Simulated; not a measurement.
# P6CCs2, r2SCAN: a self-consistent calculation at fixed positions

Program: an electronic-structure code (development build), plane waves with its own PAW datasets. The cell is a slab in vacuum. It was generated, and needn't be a real material.

## Input

Lengths are in Å, energies in eV and positions fractional. Keys for the starting density, mixing and convergence are left out.

```yaml
crystal:
  lattice:
    - [6.835688, 0.0, 0.0]
    - [0.385478, -9.641139, 0.0]
    - [0.0, 0.0, 19.16713303]
  atoms:
    - { symbol: P, position: [0.579358, 0.417933, 0.48574139] }
    - { symbol: P, position: [0.069731, 0.911274, 0.44346747] }
    - { symbol: P, position: [0.710249, 0.902324, 0.44467191] }
    - { symbol: P, position: [0.177729, 0.404107, 0.48364052] }
    - { symbol: P, position: [0.390354, 0.611526, 0.55653253] }
    - { symbol: P, position: [0.385488, 0.208447, 0.55550335] }
    - { symbol: C, position: [0.405048, 0.416887, 0.55261494] }
    - { symbol: Cs, position: [0.878743, 0.644635, 0.5489703] }
    - { symbol: Cs, position: [0.907736, 0.151684, 0.55014714] }
kpoints:
  mp_grid: { grid: [3, 2, 1], shift: [0.5, 0.0, 0.0] }
magnetization:
  spin_polarized: false
scf:
  occupations: { method: fermi_dirac }
  lower_state_search: "off"
hamiltonian:
  pseudopotentials: { kind: paw }
  xc: r2scan
efield:
  axis: 3
  dipole_correction: true
basis:
  ecutwfc: 500
```

## Result

- Free energy: -16169.4960 eV per cell, -1796.6107 eV per atom (its zero depends on the PAW datasets)
- Energy extrapolated to zero smearing: -16169.3362 eV per cell
- Valence electrons: 52
- k-points at the start of the run: 4
- Spin: not polarised

Electrons near each atom are the smooth valence density's integral over a sphere (radii in Å: P 1.39, C 1.06, Cs 1.40). The spheres may overlap, only waves up to 11 Å⁻¹ are summed, and the values aren't ionic charges.

| Atom | Electrons |
|---|---|
| P 1 | 4.61 |
| P 2 | 3.97 |
| P 3 | 3.96 |
| P 4 | 4.18 |
| P 5 | 4.39 |
| P 6 | 4.21 |
| C 7 | 4.02 |
| Cs 8 | 6.72 |
| Cs 9 | 6.71 |

Long-wave Fourier components of the smooth valence density, as its integral over the cell times exp(-iG·r), in electrons:

| h k l | d, Å | Re | Im |
|---|---|---|---|
| 0 0 1 | 19.167 | -48.3 | 5.51 |
| 0 1 0 | 9.641 | -5.94 | -3.32 |
| 0 0 2 | 9.584 | 38.5 | -9.68 |
| 0 1 1 | 8.613 | 8.35 | -0.47 |
| 0 1 -1 | 8.613 | 3.44 | 7.09 |
| 1 0 0 | 6.830 | 2.38 | 1.59 |
| 0 1 2 | 6.797 | -9.98 | 3.28 |
| 0 1 -2 | 6.797 | -1.49 | -9.82 |
| 1 0 1 | 6.434 | -1.67 | -2.23 |
| 1 0 -1 | 6.434 | -2.74 | -0.79 |
| 0 0 3 | 6.389 | -25.5 | 11.7 |
| 1 1 0 | 5.681 | 3.11 | 8.65 |
| 1 0 2 | 5.562 | 0.88 | 2.38 |
| 1 0 -2 | 5.562 | 2.51 | 0.12 |

This state isn't known to be the ground state.
